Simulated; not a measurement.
# As4KClO6, PBE: a self-consistent calculation at fixed positions

Program: an electronic-structure code (development build), plane waves with its own PAW datasets. The cell is strained, with displaced atoms. It was generated, and needn't be a real material.

## Input

Lengths are in Å, energies in eV and positions fractional. Keys for the starting density, mixing and convergence are left out.

```yaml
crystal:
  lattice:
    - [5.376326, -0.031629, -0.029004]
    - [-2.715555, 4.610142, 0.016371]
    - [-0.04911, 0.003654, 9.088787]
  atoms:
    - { symbol: As, position: [0.327233, 0.666986, 0.290666] }
    - { symbol: As, position: [0.682415, 0.342764, 0.2948] }
    - { symbol: As, position: [0.361121, 0.679844, 0.699697] }
    - { symbol: As, position: [0.660617, 0.334944, 0.703976] }
    - { symbol: K, position: [0.990878, 0.985904, 0.003824] }
    - { symbol: Cl, position: [0.00427, 0.001044, 0.494722] }
    - { symbol: O, position: [0.495311, 0.483503, 0.188124] }
    - { symbol: O, position: [0.99623, 0.496579, 0.190284] }
    - { symbol: O, position: [0.510304, 0.012555, 0.182559] }
    - { symbol: O, position: [0.501148, 0.498553, 0.813132] }
    - { symbol: O, position: [0.49476, 0.99606, 0.817529] }
    - { symbol: O, position: [0.013399, 0.504334, 0.817354] }
kpoints:
  mp_grid: { grid: [4, 4, 2], shift: [0.0, 0.0, 0.5] }
magnetization:
  spin_polarized: false
scf:
  occupations: { method: fermi_dirac }
  lower_state_search: "off"
hamiltonian:
  pseudopotentials: { kind: paw }
  xc: pbe
basis:
  ecutwfc: 420
```

## Result

- Free energy: -25447.1139 eV per cell, -2120.5928 eV per atom (its zero depends on the PAW datasets)
- Energy extrapolated to zero smearing: -25447.1139 eV per cell
- Valence electrons: 112
- k-points at the start of the run: 16
- Spin: not polarised

Electrons near each atom are the smooth valence density's integral over a sphere (radii in Å: As 1.40, K 1.40, Cl 1.28, O 0.95). The spheres may overlap, only waves up to 11 Å⁻¹ are summed, and the values aren't ionic charges.

| Atom | Electrons |
|---|---|
| As 1 | 14.79 |
| As 2 | 15.17 |
| As 3 | 14.74 |
| As 4 | 14.66 |
| K 5 | 7.78 |
| Cl 6 | 6.15 |
| O 7 | 5.73 |
| O 8 | 5.85 |
| O 9 | 5.73 |
| O 10 | 5.76 |
| O 11 | 5.72 |
| O 12 | 5.63 |

Long-wave Fourier components of the smooth valence density, as its integral over the cell times exp(-iG·r), in electrons:

| h k l | d, Å | Re | Im |
|---|---|---|---|
| 0 0 1 | 9.088 | -0.43 | -0.80 |
| 1 -1 0 | 4.664 | -22.3 | -0.42 |
| 1 0 0 | 4.616 | -23.6 | 1.28 |
| 0 1 0 | 4.594 | -22.7 | 0.58 |
| 0 0 2 | 4.544 | -50.2 | -0.87 |
| 1 -1 -1 | 4.166 | 4.13 | -2.28 |
| 1 -1 1 | 4.133 | 2.80 | 1.70 |
| 1 0 -1 | 4.131 | 3.98 | 3.51 |
| 0 1 1 | 4.101 | 3.05 | 1.12 |
| 1 0 1 | 4.101 | 4.14 | -3.52 |
| 0 1 -1 | 4.099 | 5.34 | -1.11 |
| 1 -1 -2 | 3.271 | 31.9 | 0.66 |
| 1 0 -2 | 3.253 | 33.0 | -3.14 |
| 1 -1 2 | 3.239 | 32.6 | -0.97 |

This state isn't known to be the ground state.
